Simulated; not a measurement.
# PtF2, PBE0: a self-consistent calculation at fixed positions

Program: an electronic-structure code (development build), plane waves with its own PAW datasets. The system is an isolated atom, molecule or cluster in a periodic box.

## Input

Lengths are in Å, energies in eV and positions fractional. Keys for the starting density, mixing and convergence are left out.

```yaml
crystal:
  lattice:
    - [11.196566, 0.0, 0.0]
    - [0.0, 11.196566, 0.0]
    - [0.0, 0.0, 11.196566]
  atoms:
    - { symbol: Pt, position: [0.5, 0.5, 0.5] }
    - { symbol: F, position: [0.638454199, 0.5, 0.596049904] }
    - { symbol: F, position: [0.361545801, 0.5, 0.596049904] }
kpoints:
  mp_grid: { grid: [1, 1, 1], shift: [0, 0, 0] }
magnetization:
  spin_polarized: false
scf:
  occupations: { method: fermi_dirac }
hamiltonian:
  pseudopotentials: { kind: paw }
  xc: pbe0
total_charge: -1
basis:
  ecutwfc: 420
```

## Result

- Free energy: -14136.5387 eV per cell, -4712.1796 eV per atom (its zero depends on the PAW datasets)
- Valence electrons: 33
- k-points at the start of the run: 1
- Spin: not polarised

Electrons near each atom are the smooth valence density's integral over a sphere (radii in Å: Pt 1.40, F 0.96). The spheres may overlap, only waves up to 11 Å⁻¹ are summed, and the values aren't ionic charges.

| Atom | Electrons |
|---|---|
| Pt 1 | 17.13 |
| F 2 | 6.74 |
| F 3 | 6.74 |

Long-wave Fourier components of the smooth valence density, as its integral over the cell times exp(-iG·r), in electrons:

| h k l | d, Å | Re | Im |
|---|---|---|---|
| 0 0 1 | 11.197 | -29.3 | 8.09 |
| 0 1 0 | 11.197 | -31.8 | 0.00 |
| 1 0 0 | 11.197 | -26.7 | 0.00 |
| 0 1 1 | 7.917 | 28.2 | -7.93 |
| 0 1 -1 | 7.917 | 28.2 | 7.93 |
| 1 0 1 | 7.917 | 24.2 | -5.04 |
| 1 0 -1 | 7.917 | 24.2 | 5.04 |
| 1 1 0 | 7.917 | 25.7 | 0.00 |
| 1 -1 0 | 7.917 | 25.7 | 0.00 |
| 1 1 1 | 6.464 | -23.3 | 4.95 |
| 1 1 -1 | 6.464 | -23.3 | -4.95 |
| 1 -1 1 | 6.464 | -23.3 | 4.95 |
| 1 -1 -1 | 6.464 | -23.3 | -4.95 |
| 0 0 2 | 5.598 | 20.1 | -12.5 |

This state isn't known to be the ground state.
